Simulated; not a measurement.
# O2NCH3, a composed functional: a self-consistent calculation at fixed positions

Program: an electronic-structure code (development build), plane waves with its own PAW datasets. The system is an isolated atom, molecule or cluster in a periodic box.

## Input

Lengths are in Å, energies in eV and positions fractional. Keys for the starting density, mixing and convergence are left out.

```yaml
crystal:
  lattice:
    - [13.166046, 0.0, 0.0]
    - [0.0, 10.057151, 0.0]
    - [0.0, 0.0, 10.415512]
  atoms:
    - { symbol: O, position: [0.380996326, 0.553196723, 0.49256698] }
    - { symbol: "N", position: [0.465810929, 0.519710587, 0.549132265] }
    - { symbol: O, position: [0.531915944, 0.508485115, 0.440432659] }
    - { symbol: C, position: [0.634558484, 0.511922484, 0.486877874], spin: 2.0 }
    - { symbol: H, position: [0.327271645, 0.572132293, 0.555791507] }
    - { symbol: H, position: [0.463494551, 0.427867707, 0.583700364] }
    - { symbol: H, position: [0.672728355, 0.492288826, 0.416299636] }
kpoints:
  mp_grid: { grid: [1, 1, 1], shift: [0.0, 0.0, 0.0] }
magnetization:
  spin_polarized: true
scf:
  occupations: { method: gaussian, width: 0.0344 }
hamiltonian:
  pseudopotentials: { kind: paw }
  xc: { exchange: r2scan, correlation: pbe }
basis:
  ecutwfc: 500
```

## Result

- Free energy: -1812.6345 eV per cell, -258.9478 eV per atom (its zero depends on the PAW datasets)
- Energy extrapolated to zero smearing: -1812.6345 eV per cell
- Valence electrons: 24
- k-points at the start of the run: 1
- Spin: collinear, with every site's spin moment under 0.01 μB

Electrons near each atom are the smooth valence density's integral over a sphere (radii in Å: O 0.95, N 1.02, C 1.06, H 0.66). The spheres may overlap, only waves up to 11 Å⁻¹ are summed, and the values aren't ionic charges.

| Atom | Electrons |
|---|---|
| O 1 | 6.14 |
| N 2 | 5.80 |
| O 3 | 5.86 |
| C 4 | 4.16 |
| H 5 | 1.00 |
| H 6 | 1.04 |
| H 7 | 1.16 |

Long-wave Fourier components of the smooth valence density, as its integral over the cell times exp(-iG·r), in electrons:

| h k l | d, Å | Re | Im |
|---|---|---|---|
| 1 0 0 | 13.166 | -19.4 | -1.07 |
| 0 0 1 | 10.415 | -22.1 | -0.96 |
| 0 1 0 | 10.057 | -22.5 | 3.18 |
| 1 0 1 | 8.168 | 19.1 | 1.89 |
| 1 0 -1 | 8.168 | 16.6 | 0.48 |
| 1 1 0 | 7.992 | 19.6 | -1.58 |
| 1 -1 0 | 7.992 | 16.9 | 3.13 |
| 0 1 1 | 7.235 | 20.8 | -2.03 |
| 0 1 -1 | 7.235 | 20.8 | -4.03 |
| 2 0 0 | 6.583 | 9.19 | 2.12 |
| 1 1 1 | 6.341 | -19.4 | 0.62 |
| 1 1 -1 | 6.341 | -16.8 | 2.07 |
| 1 -1 1 | 6.341 | -16.6 | -3.89 |
| 1 -1 -1 | 6.341 | -14.3 | -2.39 |

This state isn't known to be the ground state.
